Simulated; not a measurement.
# Lu2C2O8, r2SCAN: a self-consistent calculation at fixed positions

Program: an electronic-structure code (development build), plane waves with its own PAW datasets. The cell is a known structure type with other elements put in, at an estimated volume. It was generated, and needn't be a real material.

## Input

Lengths are in Å, energies in eV and positions fractional. Keys for the starting density, mixing and convergence are left out.

```yaml
crystal:
  lattice:
    - [-3.271233, 3.271233, 2.872376]
    - [3.271233, -3.271233, 2.872376]
    - [3.271233, 3.271233, -2.872376]
  atoms:
    - { symbol: Lu, position: [0.875, 0.125, 0.75] }
    - { symbol: Lu, position: [0.125, 0.875, 0.25] }
    - { symbol: C, position: [0.625, 0.375, 0.25] }
    - { symbol: C, position: [0.375, 0.625, 0.75] }
    - { symbol: O, position: [0.6462, 0.2185, 0.4277] }
    - { symbol: O, position: [0.2185, 0.2908, 0.5723] }
    - { symbol: O, position: [0.2908, 0.2185, 0.0723] }
    - { symbol: O, position: [0.2185, 0.6462, 0.9277] }
    - { symbol: O, position: [0.3538, 0.7815, 0.5723] }
    - { symbol: O, position: [0.7815, 0.3538, 0.0723] }
    - { symbol: O, position: [0.7092, 0.7815, 0.9277] }
    - { symbol: O, position: [0.7815, 0.7092, 0.4277] }
kpoints:
  mp_grid: { grid: [4, 4, 4], shift: [0.5, 0.5, 0.5] }
magnetization:
  spin_polarized: false
scf:
  occupations: { method: fermi_dirac }
  lower_state_search: "off"
hamiltonian:
  pseudopotentials: { kind: paw }
  xc: r2scan
basis:
  ecutwfc: 500
```

## Result

- Free energy: -34542.3509 eV per cell, -2878.5292 eV per atom (its zero depends on the PAW datasets)
- Energy extrapolated to zero smearing: -34542.1894 eV per cell
- Valence electrons: 106
- k-points at the start of the run: 11
- Spin: not polarised

Electrons near each atom are the smooth valence density's integral over a sphere (radii in Å: Lu 1.40, C 1.06, O 0.95). The spheres may overlap, only waves up to 11 Å⁻¹ are summed, and the values aren't ionic charges.

| Atom | Electrons |
|---|---|
| Lu 1 | 23.17 |
| Lu 2 | 23.17 |
| C 3 | 4.73 |
| C 4 | 4.73 |
| O 5 | 5.80 |
| O 6 | 5.80 |
| O 7 | 5.80 |
| O 8 | 5.80 |
| O 9 | 5.80 |
| O 10 | 5.80 |
| O 11 | 5.80 |
| O 12 | 5.80 |

Long-wave Fourier components of the smooth valence density, as its integral over the cell times exp(-iG·r), in electrons:

| h k l | d, Å | Re | Im |
|---|---|---|---|
| 0 1 0 | 4.317 | 19.9 | 0.00 |
| 0 1 -1 | 4.317 | -19.9 | 0.00 |
| 1 0 0 | 4.317 | 19.9 | 0.00 |
| 1 0 -1 | 4.317 | 19.9 | 0.00 |
| 1 -1 1 | 3.271 | -47.3 | 0.00 |
| 1 -1 -1 | 3.271 | 47.3 | 0.00 |
| 0 1 1 | 2.607 | 11.2 | 0.00 |
| 0 1 -2 | 2.607 | -11.2 | 0.00 |
| 1 0 1 | 2.607 | -11.2 | 0.00 |
| 1 0 -2 | 2.607 | -11.2 | 0.00 |
| 1 -2 0 | 2.607 | -11.2 | 0.00 |
| 1 -2 1 | 2.607 | -11.2 | 0.00 |
| 2 -1 0 | 2.607 | -11.2 | 0.00 |
| 2 -1 -1 | 2.607 | 11.2 | 0.00 |

This state isn't known to be the ground state.
